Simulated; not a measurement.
# Cu3NbS4, PBE: a self-consistent calculation at fixed positions

Program: an electronic-structure code (development build), plane waves with its own PAW datasets. The cell is strained, with displaced atoms. It was generated, and needn't be a real material.

## Input

Lengths are in Å, energies in eV and positions fractional. Keys for the starting density, mixing and convergence are left out.

```yaml
crystal:
  lattice:
    - [5.484835, 0.210838, -0.005178]
    - [0.210838, 5.739314, 0.142892]
    - [-0.005178, 0.142892, 5.63704]
  atoms:
    - { symbol: Cu, position: [0.528018, 0.987398, 0.988073] }
    - { symbol: Cu, position: [0.9485, 0.53392, 0.002076] }
    - { symbol: Cu, position: [0.999212, 0.011103, 0.505311] }
    - { symbol: Nb, position: [0.997548, 0.001579, 0.014658] }
    - { symbol: S, position: [0.229494, 0.234516, 0.256185] }
    - { symbol: S, position: [0.223938, 0.796738, 0.735302] }
    - { symbol: S, position: [0.801757, 0.773311, 0.23112] }
    - { symbol: S, position: [0.765284, 0.249971, 0.748816] }
kpoints:
  mp_grid: { grid: [4, 3, 3], shift: [0.5, 0.5, 0.0] }
magnetization:
  spin_polarized: false
scf:
  occupations: { method: fermi_dirac, width: 0.0977 }
  lower_state_search: "off"
hamiltonian:
  pseudopotentials: { kind: paw }
  xc: pbe
basis:
  ecutwfc: 420
```

## Result

- Free energy: -28039.4103 eV per cell, -3504.9263 eV per atom (its zero depends on the PAW datasets)
- Energy extrapolated to zero smearing: -28039.4102 eV per cell
- Valence electrons: 94
- k-points at the start of the run: 18
- Spin: not polarised

Electrons near each atom are the smooth valence density's integral over a sphere (radii in Å: Cu 1.40, Nb 1.40, S 1.32). The spheres may overlap, only waves up to 11 Å⁻¹ are summed, and the values aren't ionic charges.

| Atom | Electrons |
|---|---|
| Cu 1 | 18.56 |
| Cu 2 | 18.68 |
| Cu 3 | 18.99 |
| Nb 4 | 11.95 |
| S 5 | 5.34 |
| S 6 | 5.55 |
| S 7 | 5.89 |
| S 8 | 5.43 |

Long-wave Fourier components of the smooth valence density, as the integral over the cell of the density times exp(-iG·r), in electrons:

| h k l | d, Å | Re | Im |
|---|---|---|---|
| 0 1 0 | 5.721 | 30.8 | 3.48 |
| 0 0 1 | 5.632 | 27.7 | 0.74 |
| 1 0 0 | 5.473 | 30.3 | 8.57 |
| 0 1 1 | 4.119 | -7.01 | 7.42 |
| 1 1 0 | 4.112 | -6.71 | -1.16 |
| 1 0 -1 | 3.934 | -7.54 | 11.2 |
| 0 1 -1 | 3.916 | -7.26 | 4.68 |
| 1 0 1 | 3.916 | -8.27 | 6.54 |
| 1 -1 0 | 3.814 | -4.38 | -4.50 |
| 1 1 1 | 3.374 | -37.1 | 12.1 |
| 1 1 -1 | 3.271 | -39.3 | -9.29 |
| 1 -1 -1 | 3.214 | -34.6 | 7.57 |
| 1 -1 1 | 3.106 | -34.0 | -16.4 |
| 0 2 0 | 2.861 | 38.5 | -4.19 |

This state isn't known to be the ground state.
